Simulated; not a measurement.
# Pb2Bi2Cl2O4, a composed functional: a self-consistent calculation at fixed positions

Program: an electronic-structure code (development build), plane waves with its own PAW datasets. The cell is strained, with displaced atoms. It was generated, and needn't be a real material.

## Input

Lengths are in Å, energies in eV and positions fractional. Keys for the starting density, mixing and convergence are left out.

```yaml
crystal:
  lattice:
    - [-5.517672, -0.004678, 0.001929]
    - [-0.004635, -5.456252, 0.018063]
    - [2.756706, -0.017789, 6.108104]
  atoms:
    - { symbol: Pb, position: [0.391765, 0.726899, 0.769607] }
    - { symbol: Pb, position: [0.619012, 0.233179, 0.219794] }
    - { symbol: Bi, position: [0.081082, 0.726782, 0.165436] }
    - { symbol: Bi, position: [0.939149, 0.242506, 0.821781] }
    - { symbol: Cl, position: [0.708683, 0.721776, 0.476234] }
    - { symbol: Cl, position: [0.277039, 0.266329, 0.554736] }
    - { symbol: O, position: [0.7304, 0.966665, 0.993135] }
    - { symbol: O, position: [0.217206, 0.498437, 0.012551] }
    - { symbol: O, position: [0.250642, 0.986681, 0.999262] }
    - { symbol: O, position: [0.747072, 0.530084, 0.015115] }
kpoints:
  mp_grid: { grid: [4, 4, 3], shift: [0.5, 0.5, 0.5] }
magnetization:
  spin_polarized: false
scf:
  occupations: { method: gaussian, width: 0.012 }
  lower_state_search: "off"
hamiltonian:
  pseudopotentials: { kind: paw }
  xc: { exchange: r2scan, correlation: pbesol }
basis:
  ecutwfc: 500
```

## Result

- Free energy: -53178.1091 eV per cell, -5317.8109 eV per atom (its zero depends on the PAW datasets)
- Energy extrapolated to zero smearing: -53178.1091 eV per cell
- Valence electrons: 96
- k-points at the start of the run: 24
- Spin: not polarised

Electrons near each atom are the smooth valence density's integral over a sphere (radii in Å: Pb 1.40, Bi 1.40, Cl 1.28, O 0.95). The spheres may overlap, only waves up to 11 Å⁻¹ are summed, and the values aren't ionic charges.

| Atom | Electrons |
|---|---|
| Pb 1 | 11.95 |
| Pb 2 | 11.86 |
| Bi 3 | 13.13 |
| Bi 4 | 12.72 |
| Cl 5 | 6.25 |
| Cl 6 | 6.26 |
| O 7 | 5.71 |
| O 8 | 5.87 |
| O 9 | 5.75 |
| O 10 | 5.79 |

Long-wave Fourier components of the smooth valence density, as its integral over the cell times exp(-iG·r), in electrons:

| h k l | d, Å | Re | Im |
|---|---|---|---|
| 0 0 1 | 6.109 | 26.2 | 0.97 |
| 0 1 0 | 5.456 | -3.19 | 2.54 |
| 1 0 0 | 5.030 | 2.19 | -0.77 |
| 1 0 -1 | 5.027 | 1.91 | -0.57 |
| 0 1 1 | 4.083 | 2.29 | 2.69 |
| 0 1 -1 | 4.056 | -0.55 | 1.82 |
| 1 1 0 | 3.706 | 7.80 | 0.37 |
| 1 -1 -1 | 3.699 | 13.4 | -5.18 |
| 1 1 -1 | 3.695 | -17.3 | 0.61 |
| 1 -1 0 | 3.690 | -11.3 | 3.22 |
| 1 0 1 | 3.278 | 13.0 | -0.19 |
| 1 0 -2 | 3.276 | 8.56 | 0.32 |
| 0 0 2 | 3.054 | 1.08 | -4.08 |
| 1 1 1 | 2.818 | 28.4 | 2.23 |

This state isn't known to be the ground state.
